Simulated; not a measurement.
# Mn2K2S4, r2SCAN +U: a self-consistent calculation at fixed positions

Program: an electronic-structure code (development build), plane waves with its own PAW datasets. The cell is a known structure type with other elements put in, at an estimated volume. It was generated, and needn't be a real material.

## Input

Lengths are in Å, energies in eV and positions fractional. Keys for the starting density, mixing and convergence are left out.

```yaml
crystal:
  lattice:
    - [3.55290005, 5.66889124, 0.0]
    - [3.55290005, -5.66889124, 0.0]
    - [2.13145862, 0.0, -4.97307694]
  atoms:
    - { symbol: Mn, position: [0.99668, 0.00332, 0.75], spin: 3.15 }
    - { symbol: Mn, position: [0.00332, 0.99668, 0.25], spin: -3.15 }
    - { symbol: K, position: [0.3572, 0.6428, 0.75] }
    - { symbol: K, position: [0.6428, 0.3572, 0.25] }
    - { symbol: S, position: [0.3058, 0.0862, 0.8932] }
    - { symbol: S, position: [0.9138, 0.6942, 0.6068] }
    - { symbol: S, position: [0.6942, 0.9138, 0.1068] }
    - { symbol: S, position: [0.0862, 0.3058, 0.3932] }
  symmetry: { detect: false, time_reversal: true }
kpoints:
  mp_grid: { grid: [3, 3, 4], shift: [0.0, 0.0, 0.5] }
magnetization:
  spin_polarized: true
scf:
  occupations: { method: fermi_dirac }
hamiltonian:
  pseudopotentials: { kind: paw }
  xc: r2scan
  hubbard:
    projectors: all-electron-ortho-atomic
    sites: [{ species: Mn, l: d, u_eff: 4.49 }]
basis:
  ecutwfc: 500
```

## Result

- Free energy: -14520.9767 eV per cell, -1815.1221 eV per atom (its zero depends on the PAW datasets)
- Energy extrapolated to zero smearing: -14520.9283 eV per cell
- Valence electrons: 72
- k-points at the start of the run: 18
- Spin: collinear
- Total spin moment of the cell: about -8.0 μB

Electrons near each atom are the smooth valence density's integral over a sphere (radii in Å: Mn 1.40, K 1.40, S 1.32). The spheres may overlap, only waves up to 11 Å⁻¹ are summed, and the values aren't ionic charges. The spin moments are the program's own, from other spheres that don't overlap.

| Atom | Electrons | Spin moment, μB |
|---|---|---|
| Mn 1 | 14.72 | -3.89 |
| Mn 2 | 14.72 | -3.89 |
| K 3 | 7.82 | -0.01 |
| K 4 | 7.82 | -0.01 |
| S 5 | 5.45 | 0.15 |
| S 6 | 5.45 | 0.15 |
| S 7 | 5.45 | 0.15 |
| S 8 | 5.45 | 0.15 |

Long-wave Fourier components of the smooth valence density, as its integral over the cell times exp(-iG·r), in electrons:

| h k l | d, Å | Re | Im |
|---|---|---|---|
| 1 -1 0 | 5.669 | 26.8 | 0.00 |
| 0 1 0 | 5.659 | 22.2 | 0.00 |
| 1 0 0 | 5.659 | 22.2 | 0.00 |
| 0 1 1 | 4.593 | -4.00 | 0.00 |
| 1 0 1 | 4.593 | 4.00 | 0.00 |
| 1 -1 1 | 3.738 | -3.69 | 0.00 |
| 1 -1 -1 | 3.738 | 3.69 | 0.00 |
| 2 -1 0 | 3.271 | 29.3 | 0.00 |
| 1 -2 0 | 3.271 | 29.3 | 0.00 |
| 1 1 0 | 3.266 | 23.1 | 0.00 |
| 0 1 -1 | 3.229 | 15.2 | 0.00 |
| 1 0 -1 | 3.229 | -15.2 | 0.00 |
| 1 -2 -1 | 3.020 | 1.90 | 0.00 |
| 2 -1 1 | 3.020 | -1.90 | 0.00 |

This state isn't known to be the ground state.
